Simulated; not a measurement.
# Cd2Sn2Li4S8, PBEsol: a self-consistent calculation at fixed positions

Program: an electronic-structure code (development build), plane waves with its own PAW datasets. The cell is a known structure type with other elements put in, at an estimated volume, with no exact symmetry. It was generated, and needn't be a real material.

## Input

Lengths are in Å, energies in eV and positions fractional. Keys for the starting density, mixing and convergence are left out.

```yaml
crystal:
  lattice:
    - [8.0299005, -0.13509674, -0.25660636]
    - [-0.1195994, 7.25115559, -0.02978228]
    - [-0.21121799, -0.0276908, 6.54714732]
  atoms:
    - { symbol: Cd, position: [0.991642, 0.851592, 0.364993] }
    - { symbol: Cd, position: [0.512958, 0.152186, 0.855498] }
    - { symbol: Sn, position: [0.495081, 0.825879, 0.344743] }
    - { symbol: Sn, position: [0.011248, 0.158979, 0.893627] }
    - { symbol: Li, position: [0.760916, 0.686128, 0.850592] }
    - { symbol: Li, position: [0.733321, 0.335184, 0.405904] }
    - { symbol: Li, position: [0.256615, 0.66905, 0.90289] }
    - { symbol: Li, position: [0.238111, 0.332196, 0.380686] }
    - { symbol: S, position: [0.985288, 0.873433, 0.790115] }
    - { symbol: S, position: [0.507834, 0.135398, 0.265566] }
    - { symbol: S, position: [0.73019, 0.666779, 0.236745] }
    - { symbol: S, position: [0.789158, 0.333368, 0.76016] }
    - { symbol: S, position: [0.269894, 0.70574, 0.274201] }
    - { symbol: S, position: [0.230055, 0.319486, 0.738044] }
    - { symbol: S, position: [0.507188, 0.832143, 0.714791] }
    - { symbol: S, position: [0.979112, 0.185997, 0.217702] }
kpoints:
  mp_grid: { grid: [3, 3, 3], shift: [0.5, 0.0, 0.5] }
magnetization:
  spin_polarized: false
scf:
  occupations: { method: fermi_dirac }
  lower_state_search: "off"
hamiltonian:
  pseudopotentials: { kind: paw }
  xc: pbesol
basis:
  ecutwfc: 420
```

## Result

- Free energy: -36168.9329 eV per cell, -2260.5583 eV per atom (its zero depends on the PAW datasets)
- Energy extrapolated to zero smearing: -36168.9329 eV per cell
- Valence electrons: 128
- k-points at the start of the run: 14
- Spin: not polarised

Electrons near each atom are the smooth valence density's integral over a sphere (radii in Å: Cd 1.40, Sn 1.40, Li 1.40, S 1.32). The spheres may overlap, only waves up to 11 Å⁻¹ are summed, and the values aren't ionic charges.

| Atom | Electrons |
|---|---|
| Cd 1 | 18.63 |
| Cd 2 | 18.66 |
| Sn 3 | 12.88 |
| Sn 4 | 12.85 |
| Li 5 | 2.82 |
| Li 6 | 2.76 |
| Li 7 | 2.53 |
| Li 8 | 2.64 |
| S 9 | 5.49 |
| S 10 | 5.37 |
| S 11 | 5.32 |
| S 12 | 5.38 |
| S 13 | 5.73 |
| S 14 | 5.34 |
| S 15 | 5.37 |
| S 16 | 5.50 |

Long-wave Fourier components of the smooth valence density, as the integral over the cell of the density times exp(-iG·r), in electrons:

| h k l | d, Å | Re | Im |
|---|---|---|---|
| 1 0 0 | 8.014 | 0.55 | 2.89 |
| 0 1 0 | 7.248 | 32.0 | 0.25 |
| 0 0 1 | 6.537 | 1.77 | -1.41 |
| 1 -1 0 | 5.468 | 0.22 | -3.97 |
| 1 1 0 | 5.287 | 0.88 | 4.75 |
| 1 0 -1 | 5.233 | -2.33 | 8.11 |
| 1 0 1 | 4.913 | -3.91 | -6.20 |
| 0 1 -1 | 4.878 | -29.1 | -24.3 |
| 0 1 1 | 4.830 | 32.7 | -25.2 |
| 1 -1 -1 | 4.271 | -5.48 | 6.71 |
| 1 1 -1 | 4.215 | 0.02 | 5.83 |
| 1 -1 1 | 4.121 | -1.80 | -3.67 |
| 1 1 1 | 4.014 | -5.90 | -9.08 |
| 2 0 0 | 4.007 | 42.6 | -0.11 |

This state isn't known to be the ground state.
